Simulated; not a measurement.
# Br6Dy2, PBE: a self-consistent calculation at fixed positions

Program: an electronic-structure code (development build), plane waves with its own PAW datasets. The cell is a known structure type with other elements put in, then strained and with its atoms displaced. It was generated, and needn't be a real material.

## Input

Lengths are in Å, energies in eV and positions fractional. Keys for the starting density, mixing and convergence are left out.

```yaml
crystal:
  lattice:
    - [3.949223, 0.002608, -0.008337]
    - [1.970574, -6.076056, 0.014146]
    - [0.018586, 0.026374, -8.786534]
  atoms:
    - { symbol: Br, position: [0.60697, 0.84635, 0.742795] }
    - { symbol: Br, position: [0.445924, 0.204568, 0.267089] }
    - { symbol: Br, position: [0.181972, 0.673638, 0.427952] }
    - { symbol: Br, position: [0.85022, 0.322065, 0.933646] }
    - { symbol: Br, position: [0.870988, 0.293059, 0.551501] }
    - { symbol: Br, position: [0.135181, 0.701034, 0.076344] }
    - { symbol: Dy, position: [0.223125, 0.522764, 0.744876] }
    - { symbol: Dy, position: [0.752783, 0.512876, 0.244279] }
kpoints:
  mp_grid: { grid: [5, 3, 2], shift: [0.5, 0.5, 0.0] }
magnetization:
  spin_polarized: false
scf:
  occupations: { method: fermi_dirac }
  lower_state_search: "off"
hamiltonian:
  pseudopotentials: { kind: paw }
  xc: pbe
basis:
  ecutwfc: 420
```

## Result

- Free energy: -37914.5881 eV per cell, -4739.3235 eV per atom (its zero depends on the PAW datasets)
- Energy extrapolated to zero smearing: -37913.7853 eV per cell
- Valence electrons: 82
- k-points at the start of the run: 16
- Spin: not polarised

Electrons near each atom are the smooth valence density's integral over a sphere (radii in Å: Br 1.40, Dy 1.40). The spheres may overlap, only waves up to 11 Å⁻¹ are summed, and the values aren't ionic charges.

| Atom | Electrons |
|---|---|
| Br 1 | 6.13 |
| Br 2 | 6.16 |
| Br 3 | 6.22 |
| Br 4 | 6.15 |
| Br 5 | 6.12 |
| Br 6 | 6.20 |
| Dy 7 | 17.85 |
| Dy 8 | 18.01 |

Long-wave Fourier components of the smooth valence density, as its integral over the cell times exp(-iG·r), in electrons:

| h k l | d, Å | Re | Im |
|---|---|---|---|
| 0 0 1 | 8.786 | -1.19 | -1.08 |
| 0 1 0 | 6.077 | -37.9 | 2.94 |
| 0 1 -1 | 5.012 | 2.16 | -1.02 |
| 0 1 1 | 4.984 | -2.84 | 3.04 |
| 0 0 2 | 4.393 | -27.8 | -1.08 |
| 1 0 0 | 3.757 | 5.20 | 0.90 |
| 1 1 0 | 3.755 | 0.46 | 1.75 |
| 0 1 -2 | 3.571 | 19.3 | -4.65 |
| 0 1 2 | 3.550 | 23.0 | -2.85 |
| 1 0 1 | 3.462 | 19.9 | 4.27 |
| 1 1 1 | 3.455 | -18.7 | -1.95 |
| 1 1 -1 | 3.450 | 18.3 | -0.03 |
| 1 0 -1 | 3.447 | -18.4 | -0.87 |
| 0 2 0 | 3.039 | 13.1 | -4.76 |

This state isn't known to be the ground state.
